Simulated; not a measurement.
# Cr2F6, r2SCAN +U: a self-consistent calculation at fixed positions

Program: an electronic-structure code (development build), plane waves with its own PAW datasets. The cell matches entry 2102655 of the Crystallography Open Database, at 0.970 times its volume per atom.

## Input

Lengths are in Å, energies in eV and positions fractional. Keys for the starting density, mixing and convergence are left out.

```yaml
crystal:
  lattice:
    - [2.36849885, 1.36745425, 4.36715359]
    - [-2.36849885, 1.36745425, 4.36715359]
    - [0.0, -2.73490849, 4.36715359]
  atoms:
    - { symbol: Cr, position: [0.0, 0.0, 0.0], spin: 3.0 }
    - { symbol: Cr, position: [0.5, 0.5, 0.5], spin: -3.0 }
    - { symbol: F, position: [0.8919, 0.6081, 0.25], spin: 0.0 }
    - { symbol: F, position: [0.25, 0.8919, 0.6081], spin: 0.0 }
    - { symbol: F, position: [0.6081, 0.25, 0.8919], spin: 0.0 }
    - { symbol: F, position: [0.1081, 0.3919, 0.75], spin: 0.0 }
    - { symbol: F, position: [0.75, 0.1081, 0.3919], spin: 0.0 }
    - { symbol: F, position: [0.3919, 0.75, 0.1081], spin: 0.0 }
kpoints:
  mp_grid: { grid: [5, 5, 5], shift: [0.5, 0.5, 0.5] }
magnetization:
  spin_polarized: true
scf:
  occupations: { method: fermi_dirac }
hamiltonian:
  pseudopotentials: { kind: paw }
  xc: r2scan
  hubbard:
    projectors: all-electron-ortho-atomic
    sites: [{ species: Cr, l: d, u_eff: 2.85 }]
basis:
  ecutwfc: 500
```

## Result

- Free energy: -11628.3839 eV per cell, -1453.5480 eV per atom (its zero depends on the PAW datasets)
- Energy extrapolated to zero smearing: -11628.3839 eV per cell
- Valence electrons: 70
- k-points at the start of the run: 23
- Spin: collinear
- Total spin moment of the cell: about 0.0 μB

Electrons near each atom are the smooth valence density's integral over a sphere (radii in Å: Cr 1.40, F 0.96). The spheres may overlap, only waves up to 11 Å⁻¹ are summed, and the values aren't ionic charges. The spin moments are the program's own, from other spheres that don't overlap.

| Atom | Electrons | Spin moment, μB |
|---|---|---|
| Cr 1 | 14.56 | 2.37 |
| Cr 2 | 14.56 | -2.37 |
| F 3 | 6.83 | 0.00 |
| F 4 | 6.83 | 0.00 |
| F 5 | 6.83 | 0.00 |
| F 6 | 6.83 | 0.00 |
| F 7 | 6.83 | 0.00 |
| F 8 | 6.83 | 0.00 |

Long-wave Fourier components of the smooth valence density, as its integral over the cell times exp(-iG·r), in electrons:

| h k l | d, Å | Re | Im |
|---|---|---|---|
| 1 0 1 | 3.477 | 22.8 | 0.00 |
| 0 1 1 | 3.477 | 22.8 | 0.00 |
| 1 1 0 | 3.477 | 22.8 | 0.00 |
| 1 1 2 | 2.560 | 13.9 | 0.00 |
| 2 1 1 | 2.560 | 13.9 | 0.00 |
| 1 2 1 | 2.560 | 13.9 | 0.00 |
| 0 1 -1 | 2.369 | 1.74 | 0.00 |
| 1 0 -1 | 2.369 | 1.74 | 0.00 |
| 1 -1 0 | 2.369 | 1.74 | 0.00 |
| 2 2 2 | 2.184 | -11.9 | 0.00 |
| 2 0 1 | 2.082 | 21.2 | 0.00 |
| 0 1 2 | 2.082 | 21.2 | 0.00 |
| 0 2 1 | 2.082 | -21.2 | 0.00 |
| 1 0 2 | 2.082 | -21.2 | 0.00 |

This state isn't known to be the ground state.
